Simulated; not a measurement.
# MnAuLa, a composed functional: a self-consistent calculation at fixed positions

Program: an electronic-structure code (development build), plane waves with its own PAW datasets. The cell is a known structure type with other elements put in, then strained and with its atoms displaced. It was generated, and needn't be a real material.

## Input

Lengths are in Å, energies in eV and positions fractional. Keys for the starting density, mixing and convergence are left out.

```yaml
crystal:
  lattice:
    - [-0.001752, 3.292565, 3.28316]
    - [3.310926, -0.004504, 3.285912]
    - [3.290405, 3.274795, 0.016018]
  atoms:
    - { symbol: Mn, position: [0.50145, 0.485482, 0.501706] }
    - { symbol: Au, position: [0.246319, 0.250757, 0.250102] }
    - { symbol: La, position: [0.994946, 0.988911, 0.013662] }
kpoints:
  mp_grid: { grid: [5, 5, 5], shift: [0.0, 0.5, 0.5] }
magnetization:
  spin_polarized: false
scf:
  occupations: { method: fermi_dirac }
  lower_state_search: "off"
hamiltonian:
  pseudopotentials: { kind: paw }
  xc: { exchange: r2scan, correlation: pbe }
basis:
  ecutwfc: 500
```

## Result

- Free energy: -23326.6420 eV per cell, -7775.5473 eV per atom (its zero depends on the PAW datasets)
- Energy extrapolated to zero smearing: -23326.5478 eV per cell
- Valence electrons: 45
- k-points at the start of the run: 63
- Spin: not polarised

Electrons near each atom are the smooth valence density's integral over a sphere (radii in Å: Mn 1.40, Au 1.40, La 1.40). The spheres may overlap, only waves up to 11 Å⁻¹ are summed, and the values aren't ionic charges.

| Atom | Electrons |
|---|---|
| Mn 1 | 14.17 |
| Au 2 | 18.12 |
| La 3 | 8.34 |

Long-wave Fourier components of the smooth valence density, as its integral over the cell times exp(-iG·r), in electrons:

| h k l | d, Å | Re | Im |
|---|---|---|---|
| 0 1 0 | 3.807 | -6.19 | -14.7 |
| 1 0 0 | 3.803 | -5.83 | -13.7 |
| 1 1 1 | 3.800 | -6.37 | 13.2 |
| 0 0 1 | 3.776 | -6.19 | -14.3 |
| 0 1 1 | 3.301 | 2.92 | 0.89 |
| 1 0 1 | 3.286 | 2.92 | -0.75 |
| 1 1 0 | 3.276 | 2.86 | 1.13 |
| 1 -1 0 | 2.337 | 19.8 | -0.71 |
| 1 2 1 | 2.332 | 19.7 | 1.72 |
| 2 1 1 | 2.325 | 19.7 | 1.01 |
| 1 1 2 | 2.321 | 19.7 | 0.51 |
| 1 0 -1 | 2.319 | 19.7 | 0.49 |
| 0 1 -1 | 2.315 | 19.6 | 1.19 |
| 0 2 1 | 1.995 | -5.98 | 5.69 |

This state isn't known to be the ground state.
